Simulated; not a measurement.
# Pb2F2Br2, r2SCAN: a self-consistent calculation at fixed positions

Program: an electronic-structure code (development build), plane waves with its own PAW datasets. The cell is strained, with displaced atoms. It was generated, and needn't be a real material.

## Input

Lengths are in Å, energies in eV and positions fractional. Keys for the starting density, mixing and convergence are left out.

```yaml
crystal:
  lattice:
    - [4.216149, -0.006266, -0.099646]
    - [-0.006266, 4.245483, -0.02053]
    - [-0.180935, -0.037279, 7.426857]
  atoms:
    - { symbol: Pb, position: [0.008869, 0.544154, 0.183594] }
    - { symbol: Pb, position: [0.533902, 0.988125, 0.804068] }
    - { symbol: F, position: [0.992547, 0.997092, 0.005921] }
    - { symbol: F, position: [0.513841, 0.482324, 0.025553] }
    - { symbol: Br, position: [0.043471, 0.532475, 0.641608] }
    - { symbol: Br, position: [0.522484, 0.049729, 0.348238] }
kpoints:
  mp_grid: { grid: [4, 4, 3], shift: [0.0, 0.0, 0.5] }
magnetization:
  spin_polarized: false
scf:
  occupations: { method: methfessel_paxton, width: 0.0471 }
  lower_state_search: "off"
hamiltonian:
  pseudopotentials: { kind: paw }
  xc: r2scan
basis:
  ecutwfc: 500
```

## Result

- Free energy: -31051.9765 eV per cell, -5175.3294 eV per atom (its zero depends on the PAW datasets)
- Energy extrapolated to zero smearing: -31051.9765 eV per cell
- Valence electrons: 56
- k-points at the start of the run: 26
- Spin: not polarised

Electrons near each atom are the smooth valence density's integral over a sphere (radii in Å: Pb 1.40, F 0.96, Br 1.40). The spheres may overlap, only waves up to 11 Å⁻¹ are summed, and the values aren't ionic charges.

| Atom | Electrons |
|---|---|
| Pb 1 | 11.77 |
| Pb 2 | 11.72 |
| F 3 | 6.72 |
| F 4 | 6.71 |
| Br 5 | 6.10 |
| Br 6 | 6.11 |

Long-wave Fourier components of the smooth valence density, as its integral over the cell times exp(-iG·r), in electrons:

| h k l | d, Å | Re | Im |
|---|---|---|---|
| 0 0 1 | 7.420 | 15.0 | -1.29 |
| 0 1 0 | 4.245 | 0.26 | 2.31 |
| 1 0 0 | 4.213 | 0.08 | 1.73 |
| 1 0 -1 | 3.741 | 1.50 | 11.0 |
| 0 0 2 | 3.710 | -3.39 | -3.46 |
| 0 1 -1 | 3.701 | -0.03 | -9.96 |
| 0 1 1 | 3.669 | -0.30 | 11.6 |
| 1 0 1 | 3.590 | -0.17 | -7.72 |
| 1 -1 0 | 2.995 | -9.17 | -0.74 |
| 1 1 0 | 2.985 | -8.44 | 6.51 |
| 1 0 -2 | 2.853 | 3.29 | 13.0 |
| 1 1 -1 | 2.810 | 7.13 | 1.77 |
| 0 1 -2 | 2.808 | -2.99 | -17.2 |
| 1 -1 -1 | 2.804 | 12.4 | 0.33 |

This state isn't known to be the ground state.
